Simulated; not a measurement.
# Ga2HSr, a composed functional: a self-consistent calculation at fixed positions

Program: an electronic-structure code (development build), plane waves with its own PAW datasets. The cell is a crystal's, with a point defect. It was generated, and needn't be a real material.

## Input

Lengths are in Å, energies in eV and positions fractional. Keys for the starting density, mixing and convergence are left out.

```yaml
crystal:
  lattice:
    - [2.230178, 3.858249, -0.000891]
    - [-2.234186, 3.860563, -0.004585]
    - [0.00395, -0.003382, 4.777905]
  atoms:
    - { symbol: Ga, position: [0.349342, 0.270695, 0.468124] }
    - { symbol: Ga, position: [0.692314, 0.637115, 0.541229] }
    - { symbol: H, position: [0.632653, 0.667214, 0.893199] }
    - { symbol: Sr, position: [0.001881, 0.987131, 0.009682] }
kpoints:
  mp_grid: { grid: [3, 3, 2], shift: [0, 0, 0] }
magnetization:
  spin_polarized: false
scf:
  occupations: { method: gaussian, width: 0.083 }
hamiltonian:
  pseudopotentials: { kind: paw }
  xc:
    exchange: hjs_pbesol
    correlation: pbesol
    exx: { coeff: 0.31, omega: 0.193 }
basis:
  ecutwfc: 420
```

## Result

The hybrid ran on the mesh above. Its free energy and density were then corrected to a 5×5×4 mesh, by adding the change that a PBEsol run showed between the two meshes.

- Free energy: -11046.2862 eV per cell, -2761.5715 eV per atom (its zero depends on the PAW datasets)
- Valence electrons: 37
- k-points at the start of the run: 10
- Spin: not polarised

Electrons near each atom are the smooth valence density's integral over a sphere (radii in Å: Ga 1.40, H 0.66, Sr 1.40). The spheres may overlap, only waves up to 11 Å⁻¹ are summed, and the values aren't ionic charges.

| Atom | Electrons |
|---|---|
| Ga 1 | 12.02 |
| Ga 2 | 12.17 |
| H 3 | 0.65 |
| Sr 4 | 7.97 |

Long-wave Fourier components of the smooth valence density, as the integral over the cell of the density times exp(-iG·r), in electrons:

| h k l | d, Å | Re | Im |
|---|---|---|---|
| 0 0 1 | 4.778 | -14.0 | 0.73 |
| 0 1 0 | 3.866 | -2.55 | -1.23 |
| 1 0 0 | 3.863 | -4.30 | 1.78 |
| 1 1 0 | 3.859 | -6.77 | -2.34 |
| 0 1 -1 | 3.009 | 15.1 | 4.79 |
| 1 0 1 | 3.005 | 8.55 | -0.96 |
| 1 1 -1 | 3.004 | 11.4 | 1.66 |
| 1 0 -1 | 3.003 | 16.5 | -0.35 |
| 0 1 1 | 3.002 | 7.22 | 1.20 |
| 1 1 1 | 3.000 | 18.9 | 1.20 |
| 0 0 2 | 2.389 | 17.7 | -0.57 |
| 1 -1 0 | 2.232 | 17.0 | -6.20 |
| 1 2 0 | 2.230 | 16.5 | 6.84 |
| 2 1 0 | 2.228 | 18.2 | 0.79 |

This state isn't known to be the ground state.
